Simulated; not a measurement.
# SmCd, r2SCAN: a self-consistent calculation at fixed positions

Program: an electronic-structure code (development build), plane waves with its own PAW datasets. The cell matches entry 1524195 of the Crystallography Open Database, at 1.012 times its volume per atom.

## Input

Lengths are in Å, energies in eV and positions fractional. Keys for the starting density, mixing and convergence are left out.

```yaml
crystal:
  lattice:
    - [3.814471, 0.0, 0.0]
    - [0.0, 3.814471, 0.0]
    - [0.0, 0.0, 3.814471]
  atoms:
    - { symbol: Sm, position: [0.5, 0.5, 0.5] }
    - { symbol: Cd, position: [0.0, 0.0, 0.0] }
kpoints:
  mp_grid: { grid: [5, 5, 5], shift: [0.5, 0.5, 0.5] }
magnetization:
  spin_polarized: false
scf:
  occupations: { method: fermi_dirac }
  lower_state_search: standard
hamiltonian:
  pseudopotentials: { kind: paw }
  xc: r2scan
basis:
  ecutwfc: 500
```

## Result

- Free energy: -16522.0623 eV per cell, -8261.0312 eV per atom (its zero depends on the PAW datasets)
- Energy extrapolated to zero smearing: -16521.9784 eV per cell
- Valence electrons: 36
- k-points at the start of the run: 63 (the crystal's symmetry wasn't imposed)
- Spin: not polarised

Electrons near each atom are the smooth valence density's integral over a sphere (radii in Å: Sm 1.40, Cd 1.40). The spheres may overlap, only waves up to 11 Å⁻¹ are summed, and the values aren't ionic charges.

| Atom | Electrons |
|---|---|
| Sm 1 | 13.68 |
| Cd 2 | 18.84 |

Long-wave Fourier components of the smooth valence density, as its integral over the cell times exp(-iG·r), in electrons:

| h k l | d, Å | Re | Im |
|---|---|---|---|
| 0 0 1 | 3.814 | 4.95 | 0.00 |
| 0 1 0 | 3.814 | 4.95 | 0.00 |
| 1 0 0 | 3.814 | 4.95 | 0.00 |
| 0 1 1 | 2.697 | 20.2 | 0.00 |
| 0 1 -1 | 2.697 | 20.2 | 0.00 |
| 1 0 1 | 2.697 | 20.2 | 0.00 |
| 1 0 -1 | 2.697 | 20.2 | 0.00 |
| 1 1 0 | 2.697 | 20.2 | 0.00 |
| 1 -1 0 | 2.697 | 20.2 | 0.00 |
| 1 1 1 | 2.202 | 4.10 | 0.00 |
| 1 1 -1 | 2.202 | 4.13 | 0.00 |
| 1 -1 1 | 2.202 | 4.13 | 0.00 |
| 1 -1 -1 | 2.202 | 4.13 | 0.00 |
| 0 0 2 | 1.907 | 13.4 | 0.00 |

This state isn't known to be the ground state.
